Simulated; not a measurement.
# H4Hf2Tl6Ca2, r2SCAN: a self-consistent calculation at fixed positions

Program: an electronic-structure code (development build), plane waves with its own PAW datasets. The cell is a stack of two films. It was generated, and needn't be a real material.

## Input

Lengths are in Å, energies in eV and positions fractional. Keys for the starting density, mixing and convergence are left out.

```yaml
crystal:
  lattice:
    - [3.941606, -1.0e-06, -0.000124]
    - [-0.194179, -3.932063, -0.000591]
    - [-0.000531, 0.002559, 16.84165]
  atoms:
    - { symbol: H, position: [0.647396, 0.688229, 0.061704] }
    - { symbol: H, position: [0.118919, 0.177714, 0.17014] }
    - { symbol: H, position: [0.128833, 0.182596, 0.07431] }
    - { symbol: H, position: [0.581124, 0.653563, 0.170939] }
    - { symbol: Hf, position: [0.633743, 0.142742, 0.02641] }
    - { symbol: Hf, position: [0.171911, 0.613308, 0.121786] }
    - { symbol: Tl, position: [0.77222, 0.003533, 0.498246] }
    - { symbol: Tl, position: [0.794797, 0.972577, 0.903162] }
    - { symbol: Tl, position: [0.254134, 0.478788, 0.518216] }
    - { symbol: Tl, position: [0.249275, 0.498432, 0.902452] }
    - { symbol: Tl, position: [0.774764, 0.482149, 0.329348] }
    - { symbol: Tl, position: [0.807864, 0.444051, 0.693515] }
    - { symbol: Ca, position: [0.263336, 0.019348, 0.330952] }
    - { symbol: Ca, position: [0.329229, 0.007644, 0.700006] }
kpoints:
  mp_grid: { grid: [5, 5, 1], shift: [0.5, 0.0, 0.0] }
magnetization:
  spin_polarized: false
scf:
  occupations: { method: fermi_dirac, width: 0.1251 }
  lower_state_search: "off"
hamiltonian:
  pseudopotentials: { kind: paw }
  xc: r2scan
basis:
  ecutwfc: 500
```

## Result

- Free energy: -103917.6598 eV per cell, -7422.6900 eV per atom (its zero depends on the PAW datasets)
- Energy extrapolated to zero smearing: -103917.4984 eV per cell
- Valence electrons: 154
- k-points at the start of the run: 13
- Spin: not polarised

Electrons near each atom are the smooth valence density's integral over a sphere (radii in Å: H 0.66, Hf 1.40, Tl 1.40, Ca 1.40). The spheres may overlap, only waves up to 11 Å⁻¹ are summed, and the values aren't ionic charges.

| Atom | Electrons |
|---|---|
| H 1 | 0.72 |
| H 2 | 0.67 |
| H 3 | 0.73 |
| H 4 | 0.69 |
| Hf 5 | 24.36 |
| Hf 6 | 24.04 |
| Tl 7 | 11.51 |
| Tl 8 | 11.88 |
| Tl 9 | 11.49 |
| Tl 10 | 11.57 |
| Tl 11 | 11.53 |
| Tl 12 | 11.54 |
| Ca 13 | 8.67 |
| Ca 14 | 8.70 |

Long-wave Fourier components of the smooth valence density, as its integral over the cell times exp(-iG·r), in electrons:

| h k l | d, Å | Re | Im |
|---|---|---|---|
| 0 0 1 | 16.842 | 23.7 | -7.13 |
| 0 0 2 | 8.421 | 28.3 | -11.0 |
| 0 0 3 | 5.614 | 12.1 | -14.5 |
| 0 0 4 | 4.210 | -5.28 | -5.18 |
| 1 0 0 | 3.937 | 0.02 | 0.95 |
| 0 1 0 | 3.932 | -6.43 | -7.88 |
| 1 0 -1 | 3.833 | 3.03 | 3.55 |
| 1 0 1 | 3.833 | -14.7 | -3.73 |
| 0 1 -1 | 3.829 | -4.35 | -9.32 |
| 0 1 1 | 3.829 | 9.86 | 6.22 |
| 1 0 -2 | 3.566 | 3.65 | 12.9 |
| 1 0 2 | 3.566 | -23.9 | 8.82 |
| 0 1 -2 | 3.563 | 7.53 | -23.4 |
| 0 1 2 | 3.562 | 18.3 | 1.32 |

This state isn't known to be the ground state.
